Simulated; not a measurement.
# PtLiSb2, r2SCAN: a self-consistent calculation at fixed positions

Program: an electronic-structure code (development build), plane waves with its own PAW datasets. The cell is a known structure type with other elements put in, then strained and with its atoms displaced. It was generated, and needn't be a real material.

## Input

Lengths are in Å, energies in eV and positions fractional. Keys for the starting density, mixing and convergence are left out.

```yaml
crystal:
  lattice:
    - [0.007299, 3.156343, 3.354181]
    - [3.26714, 0.04703, 3.31445]
    - [3.284263, 3.133735, 0.029907]
  atoms:
    - { symbol: Pt, position: [0.017879, 0.97449, 0.008057] }
    - { symbol: Li, position: [0.329197, 0.638966, 0.508202] }
    - { symbol: Sb, position: [0.357616, 0.179333, 0.256617] }
    - { symbol: Sb, position: [0.762765, 0.708406, 0.81165] }
kpoints:
  mp_grid: { grid: [5, 5, 5], shift: [0.0, 0.0, 0.5] }
magnetization:
  spin_polarized: false
scf:
  occupations: { method: fermi_dirac }
  lower_state_search: "off"
hamiltonian:
  pseudopotentials: { kind: paw }
  xc: r2scan
basis:
  ecutwfc: 500
```

## Result

- Free energy: -25738.9563 eV per cell, -6434.7391 eV per atom (its zero depends on the PAW datasets)
- Energy extrapolated to zero smearing: -25738.9318 eV per cell
- Valence electrons: 51
- k-points at the start of the run: 63
- Spin: not polarised

Electrons near each atom are the smooth valence density's integral over a sphere (radii in Å: Pt 1.40, Li 1.40, Sb 1.40). The spheres may overlap, only waves up to 11 Å⁻¹ are summed, and the values aren't ionic charges.

| Atom | Electrons |
|---|---|
| Pt 1 | 17.26 |
| Li 2 | 3.68 |
| Sb 3 | 13.40 |
| Sb 4 | 13.34 |

Long-wave Fourier components of the smooth valence density, as its integral over the cell times exp(-iG·r), in electrons:

| h k l | d, Å | Re | Im |
|---|---|---|---|
| 1 1 1 | 3.768 | 11.6 | -0.52 |
| 1 0 0 | 3.755 | 6.29 | -1.11 |
| 0 0 1 | 3.720 | 14.2 | -1.34 |
| 0 1 0 | 3.694 | 13.1 | 4.36 |
| 1 1 0 | 3.319 | -4.98 | 1.44 |
| 0 1 1 | 3.272 | -5.34 | -2.87 |
| 1 0 1 | 3.121 | -3.02 | 10.1 |
| 1 0 -1 | 2.334 | 21.0 | -1.09 |
| 1 2 1 | 2.326 | 23.0 | 1.77 |
| 2 1 1 | 2.299 | 19.0 | -6.88 |
| 1 1 2 | 2.267 | 21.4 | -6.11 |
| 1 -1 0 | 2.250 | 16.0 | -8.84 |
| 0 1 -1 | 2.249 | 19.8 | 7.60 |
| 2 1 0 | 2.000 | 11.1 | -3.90 |

This state isn't known to be the ground state.
